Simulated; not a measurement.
# Sc4Si8Ir4, r2SCAN: a self-consistent calculation at fixed positions

Program: an electronic-structure code (development build), plane waves with its own PAW datasets. The cell is a known structure type with other elements put in, then strained and with its atoms displaced. It was generated, and needn't be a real material.

## Input

Lengths are in Å, energies in eV and positions fractional. Keys for the starting density, mixing and convergence are left out.

```yaml
crystal:
  lattice:
    - [6.405524, 0.000685, 0.001078]
    - [0.000438, 4.105354, 0.000515]
    - [0.00163, 0.001217, 9.707142]
  atoms:
    - { symbol: Sc, position: [0.252321, 0.248569, 0.318726] }
    - { symbol: Sc, position: [0.264649, 0.75142, 0.819353] }
    - { symbol: Sc, position: [0.741459, 0.242756, 0.179899] }
    - { symbol: Sc, position: [0.765039, 0.740145, 0.683317] }
    - { symbol: Si, position: [0.218557, 0.244515, 0.028534] }
    - { symbol: Si, position: [0.262137, 0.763438, 0.528023] }
    - { symbol: Si, position: [0.73581, 0.243269, 0.474899] }
    - { symbol: Si, position: [0.759392, 0.744687, 0.971954] }
    - { symbol: Ir, position: [0.586292, 0.247046, 0.901987] }
    - { symbol: Ir, position: [0.910582, 0.746112, 0.40323] }
    - { symbol: Ir, position: [0.089635, 0.245988, 0.597412] }
    - { symbol: Ir, position: [0.418507, 0.740682, 0.101335] }
    - { symbol: Si, position: [0.964484, 0.247983, 0.839984] }
    - { symbol: Si, position: [0.536957, 0.754463, 0.343379] }
    - { symbol: Si, position: [0.45011, 0.231709, 0.661668] }
    - { symbol: Si, position: [0.03871, 0.751272, 0.158818] }
kpoints:
  mp_grid: { grid: [3, 5, 2], shift: [0.5, 0.5, 0.0] }
magnetization:
  spin_polarized: false
scf:
  occupations: { method: gaussian, width: 0.035 }
  lower_state_search: "off"
hamiltonian:
  pseudopotentials: { kind: paw }
  xc: r2scan
basis:
  ecutwfc: 500
```

## Result

- Free energy: -61484.2742 eV per cell, -3842.7671 eV per atom (its zero depends on the PAW datasets)
- Energy extrapolated to zero smearing: -61484.2719 eV per cell
- Valence electrons: 144
- k-points at the start of the run: 16
- Spin: not polarised

Electrons near each atom are the smooth valence density's integral over a sphere (radii in Å: Sc 1.40, Si 1.40, Ir 1.40). The spheres may overlap, only waves up to 11 Å⁻¹ are summed, and the values aren't ionic charges.

| Atom | Electrons |
|---|---|
| Sc 1 | 9.59 |
| Sc 2 | 9.61 |
| Sc 3 | 9.59 |
| Sc 4 | 9.58 |
| Si 5 | 3.60 |
| Si 6 | 3.74 |
| Si 7 | 3.67 |
| Si 8 | 3.72 |
| Ir 9 | 16.24 |
| Ir 10 | 16.25 |
| Ir 11 | 16.31 |
| Ir 12 | 16.22 |
| Si 13 | 3.61 |
| Si 14 | 3.64 |
| Si 15 | 3.65 |
| Si 16 | 3.57 |

Long-wave Fourier components of the smooth valence density, as its integral over the cell times exp(-iG·r), in electrons:

| h k l | d, Å | Re | Im |
|---|---|---|---|
| 0 0 1 | 9.707 | -0.09 | -0.02 |
| 1 0 0 | 6.405 | -0.85 | 0.12 |
| 1 0 1 | 5.347 | -33.5 | 1.59 |
| 1 0 -1 | 5.346 | -34.2 | -0.24 |
| 0 0 2 | 4.854 | 0.77 | -0.16 |
| 0 1 0 | 4.105 | 0.13 | -0.01 |
| 1 0 2 | 3.869 | -4.08 | -0.24 |
| 1 0 -2 | 3.868 | 5.96 | 1.18 |
| 0 1 1 | 3.781 | 5.14 | 0.14 |
| 0 1 -1 | 3.781 | -5.95 | -0.45 |
| 1 1 0 | 3.457 | -0.65 | -0.22 |
| 1 -1 0 | 3.456 | 0.96 | -0.43 |
| 1 1 1 | 3.257 | 26.3 | -0.04 |
| 1 1 -1 | 3.256 | 24.7 | 0.59 |

This state isn't known to be the ground state.
